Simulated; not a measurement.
# Sc2Ce2Si2, PBE: a self-consistent calculation at fixed positions

Program: an electronic-structure code (development build), plane waves with its own PAW datasets. The cell is strained, with displaced atoms. It was generated, and needn't be a real material.

## Input

Lengths are in Å, energies in eV and positions fractional. Keys for the starting density, mixing and convergence are left out.

```yaml
crystal:
  lattice:
    - [-0.127233, 4.27269, -0.018255]
    - [4.388588, -0.127233, -0.062343]
    - [2.245202, 2.106263, -7.759748]
  atoms:
    - { symbol: Sc, position: [0.51869, 0.002721, 0.996632] }
    - { symbol: Sc, position: [0.992715, 0.485295, 0.995921] }
    - { symbol: Ce, position: [0.316188, 0.318511, 0.336128] }
    - { symbol: Ce, position: [0.650439, 0.684571, 0.65445] }
    - { symbol: Si, position: [0.135694, 0.118976, 0.755131] }
    - { symbol: Si, position: [0.884103, 0.873154, 0.235527] }
kpoints:
  mp_grid: { grid: [5, 4, 3], shift: [0.5, 0.5, 0.5] }
magnetization:
  spin_polarized: true
scf:
  occupations: { method: cold, width: 0.0147 }
hamiltonian:
  pseudopotentials: { kind: paw }
  xc: pbe
basis:
  ecutwfc: 420
```

## Result

- Free energy: -18697.3270 eV per cell, -3116.2212 eV per atom (its zero depends on the PAW datasets)
- Energy extrapolated to zero smearing: -18697.3270 eV per cell
- Valence electrons: 54
- k-points at the start of the run: 30
- Spin: collinear
- Total spin moment of the cell: about 3.6 μB

Electrons near each atom are the smooth valence density's integral over a sphere (radii in Å: Sc 1.40, Ce 1.40, Si 1.40). The spheres may overlap, only waves up to 11 Å⁻¹ are summed, and the values aren't ionic charges. The spin moments are the program's own, from other spheres that don't overlap.

| Atom | Electrons | Spin moment, μB |
|---|---|---|
| Sc 1 | 9.64 | 0.24 |
| Sc 2 | 9.63 | 0.27 |
| Ce 3 | 9.32 | 0.97 |
| Ce 4 | 9.32 | 0.95 |
| Si 5 | 3.34 | -0.03 |
| Si 6 | 3.34 | -0.03 |

Long-wave Fourier components of the smooth valence density, as its integral over the cell times exp(-iG·r), in electrons:

| h k l | d, Å | Re | Im |
|---|---|---|---|
| 0 0 1 | 7.717 | 9.30 | 0.15 |
| 0 1 1 | 4.248 | -4.52 | -0.90 |
| 0 1 0 | 4.183 | -2.64 | -0.75 |
| 1 0 1 | 4.123 | -3.17 | 0.35 |
| 1 0 0 | 4.102 | -3.88 | 0.37 |
| 0 0 2 | 3.858 | 5.88 | 0.15 |
| 0 1 2 | 3.385 | 9.03 | -0.45 |
| 1 0 2 | 3.300 | 8.57 | 2.92 |
| 0 1 -1 | 3.288 | 8.49 | -1.12 |
| 1 0 -1 | 3.268 | 8.51 | 2.05 |
| 1 -1 0 | 3.151 | -0.75 | 1.85 |
| 1 1 1 | 2.971 | -1.40 | 0.76 |
| 1 -1 -1 | 2.932 | -16.1 | 0.89 |
| 1 -1 1 | 2.903 | -17.3 | -0.13 |

This state isn't known to be the ground state. An open f shell has many self-consistent states, and a run often ends in a higher one.
